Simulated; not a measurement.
# Cu3CdYb2, PBE: a self-consistent calculation at fixed positions

Program: an electronic-structure code (development build), plane waves with its own PAW datasets. The cell is a crystal's, with a point defect. It was generated, and needn't be a real material.

## Input

Lengths are in Å, energies in eV and positions fractional. Keys for the starting density, mixing and convergence are left out.

```yaml
crystal:
  lattice:
    - [-2.045355, 3.526109, 3.913559]
    - [4.404475, 0.130005, 0.060852]
    - [2.254376, 3.61678, -3.876818]
  atoms:
    - { symbol: Cu, position: [0.219331, 0.13885, 0.894524] }
    - { symbol: Cu, position: [0.61038, 0.144325, 0.289829] }
    - { symbol: Cu, position: [0.776622, 0.841285, 0.12307] }
    - { symbol: Cd, position: [0.383191, 0.847769, 0.715711] }
    - { symbol: Yb, position: [0.778753, 0.562451, 0.714161] }
    - { symbol: Yb, position: [0.199347, 0.454164, 0.272332] }
kpoints:
  mp_grid: { grid: [4, 5, 4], shift: [0.5, 0.0, 0.5] }
magnetization:
  spin_polarized: false
scf:
  occupations: { method: fermi_dirac }
  lower_state_search: "off"
hamiltonian:
  pseudopotentials: { kind: paw }
  xc: pbe
basis:
  ecutwfc: 420
```

## Result

- Free energy: -55720.9176 eV per cell, -9286.8196 eV per atom (its zero depends on the PAW datasets)
- Energy extrapolated to zero smearing: -55720.8004 eV per cell
- Valence electrons: 125
- k-points at the start of the run: 40
- Spin: not polarised

Electrons near each atom are the smooth valence density's integral over a sphere (radii in Å: Cu 1.40, Cd 1.40, Yb 1.40). The spheres may overlap, only waves up to 11 Å⁻¹ are summed, and the values aren't ionic charges.

| Atom | Electrons |
|---|---|
| Cu 1 | 18.48 |
| Cu 2 | 18.44 |
| Cu 3 | 18.40 |
| Cd 4 | 18.98 |
| Yb 5 | 22.01 |
| Yb 6 | 22.00 |

Long-wave Fourier components of the smooth valence density, as its integral over the cell times exp(-iG·r), in electrons:

| h k l | d, Å | Re | Im |
|---|---|---|---|
| 1 0 0 | 5.303 | -9.80 | 0.22 |
| 0 0 1 | 5.255 | 10.5 | -1.59 |
| 1 0 -1 | 3.924 | 2.93 | -1.23 |
| 0 1 0 | 3.881 | 2.80 | 3.09 |
| 0 1 1 | 3.845 | -3.48 | -0.15 |
| 1 -1 -1 | 3.793 | -10.7 | -3.19 |
| 1 -1 0 | 3.649 | 1.42 | -1.01 |
| 1 0 1 | 3.567 | 13.6 | -4.56 |
| 1 1 0 | 2.786 | -34.7 | -0.34 |
| 1 -1 -2 | 2.709 | 19.9 | 1.26 |
| 1 1 1 | 2.703 | 52.2 | 1.93 |
| 0 1 -1 | 2.696 | 29.8 | 0.07 |
| 0 1 2 | 2.660 | 50.0 | 1.29 |
| 2 0 0 | 2.651 | -48.3 | -5.58 |

This state isn't known to be the ground state.
